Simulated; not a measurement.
# Ba2Ni2Sb2F2, r2SCAN: a self-consistent calculation at fixed positions

Program: an electronic-structure code (development build), plane waves with its own PAW datasets. The cell is a known structure type with other elements put in, at an estimated volume. It was generated, and needn't be a real material.

## Input

Lengths are in Å, energies in eV and positions fractional. Keys for the starting density, mixing and convergence are left out.

```yaml
crystal:
  lattice:
    - [4.422339, 0.0, 0.0]
    - [0.0, 4.422339, 0.0]
    - [0.0, 0.0, 9.406355]
  atoms:
    - { symbol: Ba, position: [0.25, 0.25, 0.35865] }
    - { symbol: Ba, position: [0.75, 0.75, 0.64135] }
    - { symbol: Ni, position: [0.25, 0.75, 0.0] }
    - { symbol: Ni, position: [0.75, 0.25, 0.0] }
    - { symbol: Sb, position: [0.25, 0.25, 0.81486] }
    - { symbol: Sb, position: [0.75, 0.75, 0.18514] }
    - { symbol: F, position: [0.25, 0.75, 0.5] }
    - { symbol: F, position: [0.75, 0.25, 0.5] }
kpoints:
  mp_grid: { grid: [4, 4, 2], shift: [0.5, 0.5, 0.0] }
magnetization:
  spin_polarized: false
scf:
  occupations: { method: fermi_dirac }
  lower_state_search: "off"
hamiltonian:
  pseudopotentials: { kind: paw }
  xc: r2scan
basis:
  ecutwfc: 500
```

## Result

- Free energy: -38245.0164 eV per cell, -4780.6270 eV per atom (its zero depends on the PAW datasets)
- Energy extrapolated to zero smearing: -38244.9171 eV per cell
- Valence electrons: 100
- k-points at the start of the run: 6
- Spin: not polarised

Electrons near each atom are the smooth valence density's integral over a sphere (radii in Å: Ba 1.40, Ni 1.38, Sb 1.40, F 0.96). The spheres may overlap, only waves up to 11 Å⁻¹ are summed, and the values aren't ionic charges.

| Atom | Electrons |
|---|---|
| Ba 1 | 7.39 |
| Ba 2 | 7.39 |
| Ni 3 | 17.19 |
| Ni 4 | 17.19 |
| Sb 5 | 13.08 |
| Sb 6 | 13.08 |
| F 7 | 6.76 |
| F 8 | 6.76 |

Long-wave Fourier components of the smooth valence density, as its integral over the cell times exp(-iG·r), in electrons:

| h k l | d, Å | Re | Im |
|---|---|---|---|
| 0 0 1 | 9.406 | 21.3 | 0.00 |
| 0 0 2 | 4.703 | 25.9 | 0.00 |
| 0 1 1 | 4.002 | 11.9 | 0.00 |
| 0 1 -1 | 4.002 | -11.9 | 0.00 |
| 1 0 1 | 4.002 | 11.9 | 0.00 |
| 1 0 -1 | 4.002 | -11.9 | 0.00 |
| 0 1 2 | 3.222 | 21.2 | 0.00 |
| 0 1 -2 | 3.222 | -21.2 | 0.00 |
| 1 0 2 | 3.222 | 21.2 | 0.00 |
| 1 0 -2 | 3.222 | -21.2 | 0.00 |
| 0 0 3 | 3.135 | 5.68 | 0.00 |
| 1 1 0 | 3.127 | 13.3 | 0.00 |
| 1 -1 0 | 3.127 | -13.3 | 0.00 |
| 1 1 1 | 2.967 | 13.3 | 0.00 |

This state isn't known to be the ground state.
